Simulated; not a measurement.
# Se2NaCr, PBE: a self-consistent calculation at fixed positions

Program: an electronic-structure code (development build), plane waves with its own PAW datasets. The cell is a known structure type with other elements put in, then strained and with its atoms displaced. It was generated, and needn't be a real material.

## Input

Lengths are in Å, energies in eV and positions fractional. Keys for the starting density, mixing and convergence are left out.

```yaml
crystal:
  lattice:
    - [3.643311, -0.001263, -0.016438]
    - [-1.822749, 3.148464, -0.005023]
    - [-1.85257, 1.021491, 6.765634]
  atoms:
    - { symbol: Se, position: [0.28009, 0.754698, 0.771645] }
    - { symbol: Se, position: [0.764254, 0.307638, 0.180906] }
    - { symbol: Na, position: [0.528026, 0.478729, 0.491399] }
    - { symbol: Cr, position: [0.026823, 0.007829, 0.965301] }
kpoints:
  mp_grid: { grid: [6, 6, 3], shift: [0.0, 0.0, 0.5] }
magnetization:
  spin_polarized: false
scf:
  occupations: { method: fermi_dirac }
  lower_state_search: "off"
hamiltonian:
  pseudopotentials: { kind: paw }
  xc: pbe
basis:
  ecutwfc: 420
```

## Result

- Free energy: -15804.1606 eV per cell, -3951.0402 eV per atom (its zero depends on the PAW datasets)
- Energy extrapolated to zero smearing: -15804.0557 eV per cell
- Valence electrons: 55
- k-points at the start of the run: 56
- Spin: not polarised

Electrons near each atom are the smooth valence density's integral over a sphere (radii in Å: Se 1.40, Na 1.40, Cr 1.40). The spheres may overlap, only waves up to 11 Å⁻¹ are summed, and the values aren't ionic charges.

| Atom | Electrons |
|---|---|
| Se 1 | 15.19 |
| Se 2 | 15.08 |
| Na 3 | 8.34 |
| Cr 4 | 13.41 |

Long-wave Fourier components of the smooth valence density, as the integral over the cell of the density times exp(-iG·r), in electrons:

| h k l | d, Å | Re | Im |
|---|---|---|---|
| 0 0 1 | 6.761 | 12.4 | 3.53 |
| 0 0 2 | 3.381 | -2.90 | -0.83 |
| 1 -1 -1 | 3.119 | 1.24 | -0.64 |
| 0 1 0 | 3.115 | -0.71 | -0.64 |
| 1 0 0 | 3.109 | 1.74 | -0.29 |
| 1 0 -1 | 3.021 | -5.24 | 0.98 |
| 1 -1 0 | 3.009 | -5.68 | -4.39 |
| 0 1 1 | 2.999 | -5.88 | 3.87 |
| 0 1 -1 | 2.685 | 31.7 | -7.89 |
| 1 -1 -2 | 2.683 | 31.5 | -11.7 |
| 1 0 1 | 2.663 | 33.7 | -0.16 |
| 1 0 -2 | 2.504 | -7.72 | 1.07 |
| 1 -1 1 | 2.486 | -6.71 | 0.46 |
| 0 1 2 | 2.477 | -5.78 | 0.86 |

This state isn't known to be the ground state. Spin polarisation was switched off, and a magnetic state may lie much lower.
